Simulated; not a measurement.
# NY2, a composed functional: a self-consistent calculation at fixed positions

Program: an electronic-structure code (development build), plane waves with its own PAW datasets. The cell is a known structure type with other elements put in, then strained and with its atoms displaced. It was generated, and needn't be a real material.

## Input

Lengths are in Å, energies in eV and positions fractional. Keys for the starting density, mixing and convergence are left out.

```yaml
crystal:
  lattice:
    - [1.823053, 3.204203, -0.048751]
    - [-1.82647, 3.206176, -0.037526]
    - [-0.017405, -2.219079, 6.057984]
  atoms:
    - { symbol: "N", position: [0.035054, 0.99892, 0.05898] }
    - { symbol: "Y", position: [0.265925, 0.294621, 0.761676] }
    - { symbol: "Y", position: [0.790273, 0.679637, 0.222484] }
kpoints:
  mp_grid: { grid: [6, 6, 3], shift: [0.5, 0.0, 0.0] }
magnetization:
  spin_polarized: false
scf:
  occupations: { method: fermi_dirac }
  lower_state_search: "off"
hamiltonian:
  pseudopotentials: { kind: paw }
  xc:
    exchange: { pbe: { weight: 1.0, kappa: 0.965, mu: 0.2678 } }
    correlation: pbesol
basis:
  ecutwfc: 420
```

## Result

- Free energy: -8167.5214 eV per cell, -2722.5071 eV per atom (its zero depends on the PAW datasets)
- Energy extrapolated to zero smearing: -8167.4780 eV per cell
- Valence electrons: 27
- k-points at the start of the run: 54
- Spin: not polarised

Electrons near each atom are the smooth valence density's integral over a sphere (radii in Å: N 1.02, Y 1.40). The spheres may overlap, only waves up to 11 Å⁻¹ are summed, and the values aren't ionic charges.

| Atom | Electrons |
|---|---|
| N 1 | 4.78 |
| Y 2 | 8.79 |
| Y 3 | 9.00 |

Long-wave Fourier components of the smooth valence density, as its integral over the cell times exp(-iG·r), in electrons:

| h k l | d, Å | Re | Im |
|---|---|---|---|
| 0 0 1 | 6.027 | 6.43 | -1.56 |
| 1 1 -1 | 3.170 | 5.32 | 0.19 |
| 0 1 0 | 3.121 | -0.29 | -0.17 |
| 1 0 0 | 3.112 | 4.30 | -0.80 |
| 0 0 2 | 3.014 | -7.51 | -3.52 |
| 1 0 -1 | 3.009 | -6.50 | 2.85 |
| 0 1 -1 | 3.002 | -6.87 | 0.96 |
| 1 1 0 | 2.995 | -6.48 | 0.20 |
| 1 1 -2 | 2.648 | 11.6 | -0.09 |
| 0 1 1 | 2.587 | 10.5 | -0.15 |
| 1 0 1 | 2.573 | 11.2 | -2.86 |
| 1 0 -2 | 2.406 | -0.13 | 2.10 |
| 0 1 -2 | 2.395 | 2.82 | 1.89 |
| 1 1 1 | 2.367 | -0.93 | -1.35 |

This state isn't known to be the ground state.
